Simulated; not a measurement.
# BaGd2CoO5, a composed functional: a self-consistent calculation at fixed positions

Program: an electronic-structure code (development build), plane waves with its own PAW datasets. The cell matches entry 2002134 of the Crystallography Open Database, at 1.030 times its volume per atom.

## Input

Lengths are in Å, energies in eV and positions fractional. Keys for the starting density, mixing and convergence are left out.

```yaml
crystal:
  lattice:
    - [0.0, 5.917751, 0.0]
    - [3.807154, 0.0, 0.0]
    - [1.903577, 2.958876, -5.867259]
  atoms:
    - { symbol: Ba, position: [0.0, 0.0, 0.0] }
    - { symbol: Gd, position: [0.7033, 0.2033, 0.5934] }
    - { symbol: Gd, position: [0.2967, 0.7967, 0.4066] }
    - { symbol: Co, position: [0.5, 0.5, 0.0] }
    - { symbol: O, position: [0.5, 0.0, 0.0] }
    - { symbol: O, position: [0.109, 0.351, 0.298] }
    - { symbol: O, position: [0.593, 0.351, 0.298] }
    - { symbol: O, position: [0.891, 0.649, 0.702] }
    - { symbol: O, position: [0.407, 0.649, 0.702] }
kpoints:
  mp_grid: { grid: [4, 5, 3], shift: [0.0, 0.5, 0.5] }
magnetization:
  spin_polarized: false
scf:
  occupations: { method: fermi_dirac, width: 0.0151 }
  lower_state_search: "off"
hamiltonian:
  pseudopotentials: { kind: paw }
  xc:
    exchange: { pbe: { weight: 1.0, kappa: 0.79, mu: 0.2582 } }
    correlation: lda
basis:
  ecutwfc: 420
```

## Result

- Free energy: -33008.4909 eV per cell, -3667.6101 eV per atom (its zero depends on the PAW datasets)
- Energy extrapolated to zero smearing: -33008.4800 eV per cell
- Valence electrons: 93
- k-points at the start of the run: 31
- Spin: not polarised

Electrons near each atom are the smooth valence density's integral over a sphere (radii in Å: Ba 1.40, Gd 1.40, Co 1.39, O 0.95). The spheres may overlap, only waves up to 11 Å⁻¹ are summed, and the values aren't ionic charges.

| Atom | Electrons |
|---|---|
| Ba 1 | 7.37 |
| Gd 2 | 15.92 |
| Gd 3 | 15.92 |
| Co 4 | 16.82 |
| O 5 | 5.78 |
| O 6 | 5.67 |
| O 7 | 5.66 |
| O 8 | 5.67 |
| O 9 | 5.66 |

Long-wave Fourier components of the smooth valence density, as its integral over the cell times exp(-iG·r), in electrons:

| h k l | d, Å | Re | Im |
|---|---|---|---|
| 0 0 1 | 5.867 | -3.65 | 0.00 |
| 1 0 0 | 5.284 | -23.2 | 0.00 |
| 1 0 1 | 5.284 | -23.2 | 0.00 |
| 0 1 0 | 3.621 | -8.97 | 0.00 |
| 0 1 1 | 3.621 | -8.94 | 0.00 |
| 1 0 -1 | 3.263 | 4.54 | 0.00 |
| 1 0 2 | 3.263 | 4.54 | 0.00 |
| 1 1 1 | 3.202 | -9.42 | 0.00 |
| 1 -1 0 | 3.202 | -9.42 | 0.00 |
| 2 0 1 | 2.959 | 23.0 | 0.00 |
| 0 0 2 | 2.934 | 13.3 | 0.00 |
| 1 1 0 | 2.811 | 27.2 | 0.00 |
| 1 1 2 | 2.811 | 27.2 | 0.00 |
| 1 -1 1 | 2.811 | 27.2 | 0.00 |

A later search on this cell and these settings reached a state 3.2 meV per atom lower, so the state above isn't the ground state.
